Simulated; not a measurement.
# Se2H4, PBE: a self-consistent calculation at fixed positions

Program: an electronic-structure code (development build), plane waves with its own PAW datasets. The cell is a slab in vacuum. It was generated, and needn't be a real material.

## Input

Lengths are in Å, energies in eV and positions fractional. Keys for the starting density, mixing and convergence are left out.

```yaml
crystal:
  lattice:
    - [4.258829, 0.0, 0.0]
    - [-0.107367, -5.912825, 0.0]
    - [0.0, 0.0, 16.78890672]
  atoms:
    - { symbol: Se, position: [0.697668, 0.237435, 0.42812909] }
    - { symbol: Se, position: [0.26774, 0.780869, 0.54896647] }
    - { symbol: H, position: [0.170241, 0.456584, 0.44591032] }
    - { symbol: H, position: [0.705, 0.942034, 0.54233671] }
    - { symbol: H, position: [0.24327, 0.018084, 0.43318994] }
    - { symbol: H, position: [0.699509, 0.472693, 0.57187091] }
kpoints:
  mp_grid: { grid: [4, 3, 1], shift: [0.5, 0.5, 0.0] }
magnetization:
  spin_polarized: false
scf:
  occupations: { method: fermi_dirac }
hamiltonian:
  pseudopotentials: { kind: paw }
  xc: pbe
basis:
  ecutwfc: 420
```

## Result

- Free energy: -10993.5866 eV per cell, -1832.2644 eV per atom (its zero depends on the PAW datasets)
- Energy extrapolated to zero smearing: -10993.5560 eV per cell
- Valence electrons: 36
- k-points at the start of the run: 6
- Spin: not polarised

Electrons near each atom are the smooth valence density's integral over a sphere (radii in Å: Se 1.40, H 0.66). The spheres may overlap, only waves up to 11 Å⁻¹ are summed, and the values aren't ionic charges.

| Atom | Electrons |
|---|---|
| Se 1 | 14.50 |
| Se 2 | 14.53 |
| H 3 | 0.41 |
| H 4 | 0.44 |
| H 5 | 0.42 |
| H 6 | 0.40 |

Long-wave Fourier components of the smooth valence density, as the integral over the cell of the density times exp(-iG·r), in electrons:

| h k l | d, Å | Re | Im |
|---|---|---|---|
| 0 0 1 | 16.789 | -32.8 | -2.15 |
| 0 0 2 | 8.395 | 24.3 | 3.22 |
| 0 1 0 | 5.913 | 3.81 | -0.39 |
| 0 0 3 | 5.596 | -13.0 | -2.62 |
| 0 1 1 | 5.577 | -13.9 | -0.25 |
| 0 1 -1 | 5.577 | 6.82 | -0.53 |
| 0 1 2 | 4.834 | 21.2 | 2.04 |
| 0 1 -2 | 4.834 | -15.5 | 2.75 |
| 1 0 0 | 4.258 | -5.70 | -0.58 |
| 0 0 4 | 4.197 | 1.63 | 0.49 |
| 1 0 1 | 4.127 | 13.3 | 2.24 |
| 1 0 -1 | 4.127 | -2.98 | 0.11 |
| 0 1 3 | 4.064 | -24.3 | -4.09 |
| 0 1 -3 | 4.064 | 20.6 | -5.46 |

This state isn't known to be the ground state.
